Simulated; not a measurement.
# B8H4, PBE: a self-consistent calculation at fixed positions

Program: an electronic-structure code (development build), plane waves with its own PAW datasets. The cell is a known structure type with other elements put in, then strained and with its atoms displaced. It was generated, and needn't be a real material.

## Input

Lengths are in Å, energies in eV and positions fractional. Keys for the starting density, mixing and convergence are left out.

```yaml
crystal:
  lattice:
    - [1.267812, 2.24384, 0.012727]
    - [-1.31772, 2.272654, 0.003203]
    - [0.044308, 0.04279, 12.10018]
  atoms:
    - { symbol: B, position: [0.351594, 0.319593, 0.977181] }
    - { symbol: B, position: [0.680413, 0.659597, 0.482698] }
    - { symbol: B, position: [0.352246, 0.344943, 0.520689] }
    - { symbol: B, position: [0.680259, 0.658698, 0.022564] }
    - { symbol: B, position: [0.333031, 0.319357, 0.751713] }
    - { symbol: B, position: [0.660543, 0.664713, 0.24694] }
    - { symbol: B, position: [0.012248, 0.990053, 0.249186] }
    - { symbol: B, position: [0.986534, 0.998686, 0.748474] }
    - { symbol: H, position: [0.339159, 0.316285, 0.135789] }
    - { symbol: H, position: [0.672016, 0.671172, 0.635592] }
    - { symbol: H, position: [0.311263, 0.347727, 0.363447] }
    - { symbol: H, position: [0.664167, 0.672915, 0.861327] }
kpoints:
  mp_grid: { grid: [8, 8, 2], shift: [0.0, 0.0, 0.5] }
magnetization:
  spin_polarized: false
scf:
  occupations: { method: fermi_dirac }
  lower_state_search: "off"
hamiltonian:
  pseudopotentials: { kind: paw }
  xc: pbe
basis:
  ecutwfc: 420
```

## Result

- Free energy: -1292.5816 eV per cell, -107.7151 eV per atom (its zero depends on the PAW datasets)
- Energy extrapolated to zero smearing: -1292.5249 eV per cell
- Valence electrons: 28
- k-points at the start of the run: 64
- Spin: not polarised

Electrons near each atom are the smooth valence density's integral over a sphere (radii in Å: B 1.15, H 0.66). The spheres may overlap, only waves up to 11 Å⁻¹ are summed, and the values aren't ionic charges.

| Atom | Electrons |
|---|---|
| B 1 | 3.45 |
| B 2 | 3.56 |
| B 3 | 3.56 |
| B 4 | 3.45 |
| B 5 | 3.90 |
| B 6 | 3.90 |
| B 7 | 3.89 |
| B 8 | 3.89 |
| H 9 | 0.49 |
| H 10 | 0.49 |
| H 11 | 0.49 |
| H 12 | 0.49 |

Long-wave Fourier components of the smooth valence density, as its integral over the cell times exp(-iG·r), in electrons:

| h k l | d, Å | Re | Im |
|---|---|---|---|
| 0 0 1 | 12.100 | 0.04 | 0.07 |
| 0 0 2 | 6.050 | -0.93 | -0.22 |
| 0 0 3 | 4.033 | -0.29 | 0.10 |
| 0 0 4 | 3.025 | 9.15 | -0.02 |
| 0 0 5 | 2.420 | 0.03 | 0.10 |
| 0 1 0 | 2.265 | -1.50 | -0.01 |
| 1 1 0 | 2.258 | -1.48 | 0.08 |
| 0 1 -1 | 2.228 | -0.44 | -0.17 |
| 0 1 1 | 2.225 | 0.82 | 0.00 |
| 1 1 1 | 2.222 | -0.79 | -0.14 |
| 1 0 0 | 2.222 | -1.51 | 0.12 |
| 1 1 -1 | 2.217 | 0.50 | 0.03 |
| 1 0 1 | 2.189 | 0.25 | -0.03 |
| 1 0 -1 | 2.182 | -0.30 | 0.04 |

This state isn't known to be the ground state.
